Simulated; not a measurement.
# UO2, PBE +U with spin-orbit coupling: a self-consistent calculation at fixed positions

Program: an electronic-structure code (development build), plane waves with its own PAW datasets. The cell is a known structure type with other elements put in, at an estimated volume. It was generated, and needn't be a real material.

## Input

Lengths are in Å, energies in eV and positions fractional. Keys for the starting density, mixing and convergence are left out.

```yaml
crystal:
  lattice:
    - [0.0, 2.7778821, 2.7778821]
    - [2.7778821, 0.0, 2.7778821]
    - [2.7778821, 2.7778821, 0.0]
  atoms:
    - { symbol: U, position: [0.0, 0.0, 0.0] }
    - { symbol: O, position: [0.25, 0.25, 0.25] }
    - { symbol: O, position: [0.75, 0.75, 0.75] }
kpoints:
  mp_grid: { grid: [6, 6, 6], shift: [0.0, 0.0, 0.0] }
magnetization:
  noncollinear: true
  spin_orbit: true
scf:
  occupations: { method: fermi_dirac, width: 0.0241 }
hamiltonian:
  pseudopotentials: { kind: paw_fr }
  xc: pbe
  hubbard:
    projectors: all-electron-ortho-atomic
    sites: [{ species: U, l: f, u_eff: 2.8 }]
basis:
  ecutwfc: 420
```

## Result

- Free energy: -15313.4803 eV per cell, -5104.4934 eV per atom (its zero depends on the PAW datasets)
- Energy extrapolated to zero smearing: -15313.4803 eV per cell
- Valence electrons: 26
- k-points at the start of the run: 112 (the crystal's symmetry wasn't imposed)
- Spin: spinor wavefunctions, with every site's spin moment under 0.01 μB

Electrons near each atom are the smooth valence density's integral over a sphere (radii in Å: U 1.40, O 0.95). The spheres may overlap, only waves up to 11 Å⁻¹ are summed, and the values aren't ionic charges.

| Atom | Electrons |
|---|---|
| U 1 | 10.78 |
| O 2 | 5.72 |
| O 3 | 5.72 |

Eigenvalues of the Hubbard occupation matrices (spin and orbital together):

- U 1 5f: 0.03 0.03 0.04 0.04 0.04 0.04 0.04 0.04 0.06 0.06 0.12 0.12 0.98 0.98

Long-wave Fourier components of the smooth valence density, as the integral over the cell of the density times exp(-iG·r), in electrons:

| h k l | d, Å | Re | Im |
|---|---|---|---|
| 1 1 1 | 3.208 | 6.10 | 0.00 |
| 0 0 1 | 3.208 | 6.11 | 0.00 |
| 0 1 0 | 3.208 | 6.10 | 0.00 |
| 1 0 0 | 3.208 | 6.10 | 0.00 |
| 0 1 1 | 2.778 | -3.83 | 0.00 |
| 1 0 1 | 2.778 | -3.83 | 0.00 |
| 1 1 0 | 2.778 | -3.83 | 0.00 |
| 1 1 2 | 1.964 | 7.87 | 0.00 |
| 1 2 1 | 1.964 | 7.89 | 0.00 |
| 1 -1 0 | 1.964 | 7.89 | 0.00 |
| 2 1 1 | 1.964 | 7.89 | 0.00 |
| 0 1 -1 | 1.964 | 7.87 | 0.00 |
| 1 0 -1 | 1.964 | 7.87 | 0.00 |
| 1 -1 1 | 1.675 | 0.88 | 0.00 |

A later search on this cell and these settings reached a lower state, so the state above isn't the ground state. An open f shell has many self-consistent states, and a run often ends in a higher one.
